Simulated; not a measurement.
# Ca2Pd6O8, r2SCAN: a self-consistent calculation at fixed positions

Program: an electronic-structure code (development build), plane waves with its own PAW datasets. The cell is strained, with displaced atoms. It was generated, and needn't be a real material.

## Input

Lengths are in Å, energies in eV and positions fractional. Keys for the starting density, mixing and convergence are left out.

```yaml
crystal:
  lattice:
    - [5.539876, -0.114985, -0.070913]
    - [-0.114985, 5.576837, 0.076329]
    - [-0.070913, 0.076329, 5.794188]
  atoms:
    - { symbol: Ca, position: [0.015373, 0.99677, 0.029412] }
    - { symbol: Ca, position: [0.496057, 0.486316, 0.496484] }
    - { symbol: Pd, position: [0.258843, 0.026436, 0.501656] }
    - { symbol: Pd, position: [0.491372, 0.770937, 0.978043] }
    - { symbol: Pd, position: [0.71042, 0.046133, 0.535176] }
    - { symbol: Pd, position: [0.496749, 0.237801, 0.96419] }
    - { symbol: Pd, position: [0.007683, 0.478483, 0.788742] }
    - { symbol: Pd, position: [0.00616, 0.477476, 0.281759] }
    - { symbol: O, position: [0.257521, 0.231046, 0.240296] }
    - { symbol: O, position: [0.29134, 0.737806, 0.735007] }
    - { symbol: O, position: [0.738454, 0.744931, 0.248064] }
    - { symbol: O, position: [0.74715, 0.247134, 0.714912] }
    - { symbol: O, position: [0.700046, 0.755165, 0.744836] }
    - { symbol: O, position: [0.753705, 0.259365, 0.258964] }
    - { symbol: O, position: [0.23124, 0.223511, 0.761494] }
    - { symbol: O, position: [0.253209, 0.749285, 0.26005] }
kpoints:
  mp_grid: { grid: [3, 3, 3], shift: [0.0, 0.0, 0.0] }
magnetization:
  spin_polarized: false
scf:
  occupations: { method: fermi_dirac }
  lower_state_search: "off"
hamiltonian:
  pseudopotentials: { kind: paw }
  xc: r2scan
basis:
  ecutwfc: 500
```

## Result

- Free energy: -50098.5653 eV per cell, -3131.1603 eV per atom (its zero depends on the PAW datasets)
- Energy extrapolated to zero smearing: -50098.5196 eV per cell
- Valence electrons: 176
- k-points at the start of the run: 14
- Spin: not polarised

Electrons near each atom are the smooth valence density's integral over a sphere (radii in Å: Ca 1.40, Pd 1.40, O 0.95). The spheres may overlap, only waves up to 11 Å⁻¹ are summed, and the values aren't ionic charges.

| Atom | Electrons |
|---|---|
| Ca 1 | 8.73 |
| Ca 2 | 8.78 |
| Pd 3 | 18.00 |
| Pd 4 | 18.34 |
| Pd 5 | 18.85 |
| Pd 6 | 17.79 |
| Pd 7 | 17.65 |
| Pd 8 | 17.93 |
| O 9 | 5.82 |
| O 10 | 5.83 |
| O 11 | 5.66 |
| O 12 | 6.24 |
| O 13 | 5.80 |
| O 14 | 5.82 |
| O 15 | 5.90 |
| O 16 | 5.72 |

Long-wave Fourier components of the smooth valence density, as its integral over the cell times exp(-iG·r), in electrons:

| h k l | d, Å | Re | Im |
|---|---|---|---|
| 0 0 1 | 5.791 | -1.41 | 7.14 |
| 0 1 0 | 5.572 | 3.50 | -11.7 |
| 1 0 0 | 5.535 | -7.95 | -4.01 |
| 0 1 1 | 4.069 | -8.62 | 9.85 |
| 1 0 -1 | 4.051 | -6.14 | 6.61 |
| 1 -1 0 | 4.010 | -22.4 | 4.08 |
| 0 1 -1 | 3.964 | -12.3 | 3.63 |
| 1 0 1 | 3.954 | -10.9 | -10.9 |
| 1 1 0 | 3.849 | -18.1 | -6.94 |
| 1 -1 -1 | 3.354 | 8.58 | 4.40 |
| 1 -1 1 | 3.242 | -1.07 | -1.38 |
| 1 1 1 | 3.207 | -4.89 | -2.66 |
| 1 1 -1 | 3.204 | -1.23 | 0.03 |
| 0 0 2 | 2.896 | -1.18 | 8.80 |

This state isn't known to be the ground state.
